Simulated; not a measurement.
# F6TiHf2K, PBE: a self-consistent calculation at fixed positions

Program: an electronic-structure code (development build), plane waves with its own PAW datasets. The cell is a known structure type with other elements put in, then strained and with its atoms displaced. It was generated, and needn't be a real material.

## Input

Lengths are in Å, energies in eV and positions fractional. Keys for the starting density, mixing and convergence are left out.

```yaml
crystal:
  lattice:
    - [-0.046241, 4.147043, 4.102244]
    - [4.100859, -0.031721, 4.087724]
    - [4.083912, 4.115576, -0.014774]
  atoms:
    - { symbol: F, position: [0.783044, 0.21652, 0.219967] }
    - { symbol: F, position: [0.229456, 0.789416, 0.208652] }
    - { symbol: F, position: [0.221431, 0.776723, 0.773459] }
    - { symbol: F, position: [0.789375, 0.213236, 0.788301] }
    - { symbol: F, position: [0.228751, 0.224569, 0.778176] }
    - { symbol: F, position: [0.782654, 0.772451, 0.227039] }
    - { symbol: Ti, position: [0.990388, 0.980728, 0.017514] }
    - { symbol: Hf, position: [0.248333, 0.257531, 0.250215] }
    - { symbol: Hf, position: [0.762477, 0.761625, 0.747031] }
    - { symbol: K, position: [0.486179, 0.506177, 0.495569] }
kpoints:
  mp_grid: { grid: [4, 4, 4], shift: [0.0, 0.0, 0.5] }
magnetization:
  spin_polarized: false
scf:
  occupations: { method: fermi_dirac }
  lower_state_search: "off"
hamiltonian:
  pseudopotentials: { kind: paw }
  xc: pbe
basis:
  ecutwfc: 420
```

## Result

- Free energy: -40326.9615 eV per cell, -4032.6961 eV per atom (its zero depends on the PAW datasets)
- Energy extrapolated to zero smearing: -40326.8094 eV per cell
- Valence electrons: 115
- k-points at the start of the run: 32
- Spin: not polarised

Electrons near each atom are the smooth valence density's integral over a sphere (radii in Å: F 0.96, Ti 1.40, Hf 1.40, K 1.40). The spheres may overlap, only waves up to 11 Å⁻¹ are summed, and the values aren't ionic charges.

| Atom | Electrons |
|---|---|
| F 1 | 6.77 |
| F 2 | 6.78 |
| F 3 | 6.76 |
| F 4 | 6.77 |
| F 5 | 6.73 |
| F 6 | 6.82 |
| Ti 7 | 13.63 |
| Hf 8 | 23.63 |
| Hf 9 | 23.63 |
| K 10 | 8.22 |

Long-wave Fourier components of the smooth valence density, as its integral over the cell times exp(-iG·r), in electrons:

| h k l | d, Å | Re | Im |
|---|---|---|---|
| 1 0 0 | 4.795 | 11.4 | -0.37 |
| 0 1 0 | 4.772 | 10.3 | 1.39 |
| 0 0 1 | 4.746 | 9.29 | -1.17 |
| 1 1 1 | 4.723 | 7.04 | 0.11 |
| 1 0 1 | 4.147 | -12.2 | 1.33 |
| 0 1 1 | 4.115 | -12.5 | 1.56 |
| 1 1 0 | 4.102 | -12.6 | 5.26 |
| 1 -1 0 | 2.943 | 37.2 | 1.45 |
| 0 1 -1 | 2.917 | 36.8 | -1.12 |
| 2 1 1 | 2.916 | 36.2 | -0.20 |
| 1 0 -1 | 2.916 | 36.3 | -0.13 |
| 1 1 2 | 2.899 | 36.6 | -3.01 |
| 1 2 1 | 2.895 | 35.6 | -4.21 |
| 2 0 1 | 2.509 | -2.15 | -0.24 |

This state isn't known to be the ground state.
